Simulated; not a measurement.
# Pd2Se4, RPBE: a self-consistent calculation at fixed positions

Program: an electronic-structure code (development build), plane waves with its own PAW datasets. The cell is a known structure type with other elements put in, at an estimated volume. It was generated, and needn't be a real material.

## Input

Lengths are in Å, energies in eV and positions fractional. Keys for the starting density, mixing and convergence are left out.

```yaml
crystal:
  lattice:
    - [0.0, 5.40374782, 0.0]
    - [5.40374782, 0.0, 0.0]
    - [2.70187441, 2.70187441, -4.87527524]
  atoms:
    - { symbol: Pd, position: [0.5, 0.5, 0.0] }
    - { symbol: Se, position: [0.3882, 0.8944, 0.7436] }
    - { symbol: Se, position: [0.1056, 0.1318, 0.2564] }
    - { symbol: Se, position: [0.8682, 0.362, 0.7436] }
    - { symbol: Se, position: [0.638, 0.6118, 0.2564] }
    - { symbol: Pd, position: [0.25, 0.75, 0.5] }
kpoints:
  mp_grid: { grid: [4, 4, 4], shift: [0.0, 0.0, 0.0] }
magnetization:
  spin_polarized: false
scf:
  occupations: { method: fermi_dirac }
  lower_state_search: "off"
hamiltonian:
  pseudopotentials: { kind: paw }
  xc: rpbe
basis:
  ecutwfc: 420
```

## Result

- Free energy: -35860.1445 eV per cell, -5976.6907 eV per atom (its zero depends on the PAW datasets)
- Energy extrapolated to zero smearing: -35860.0569 eV per cell
- Valence electrons: 100
- k-points at the start of the run: 14
- Spin: not polarised

Electrons near each atom are the smooth valence density's integral over a sphere (radii in Å: Pd 1.40, Se 1.40). The spheres may overlap, only waves up to 11 Å⁻¹ are summed, and the values aren't ionic charges.

| Atom | Electrons |
|---|---|
| Pd 1 | 17.66 |
| Se 2 | 15.08 |
| Se 3 | 15.08 |
| Se 4 | 15.08 |
| Se 5 | 15.08 |
| Pd 6 | 17.57 |

Long-wave Fourier components of the smooth valence density, as the integral over the cell of the density times exp(-iG·r), in electrons:

| h k l | d, Å | Re | Im |
|---|---|---|---|
| 0 0 1 | 4.875 | -2.18 | 0.00 |
| 0 1 0 | 4.726 | -14.1 | 11.6 |
| 0 1 1 | 4.726 | -14.1 | -11.6 |
| 1 0 0 | 4.726 | -14.1 | -11.6 |
| 1 0 1 | 4.726 | -14.1 | 11.6 |
| 1 -1 0 | 3.821 | -0.31 | 0.00 |
| 1 1 1 | 3.821 | -0.31 | 0.00 |
| 1 -1 1 | 3.007 | 23.2 | -43.0 |
| 1 -1 -1 | 3.007 | 23.2 | 43.0 |
| 1 1 0 | 3.007 | 23.2 | -43.0 |
| 1 1 2 | 3.007 | 23.2 | 43.0 |
| 0 1 2 | 2.785 | -11.4 | 13.1 |
| 0 1 -1 | 2.785 | -11.4 | -13.1 |
| 1 0 2 | 2.785 | -11.4 | -13.1 |

This state isn't known to be the ground state.
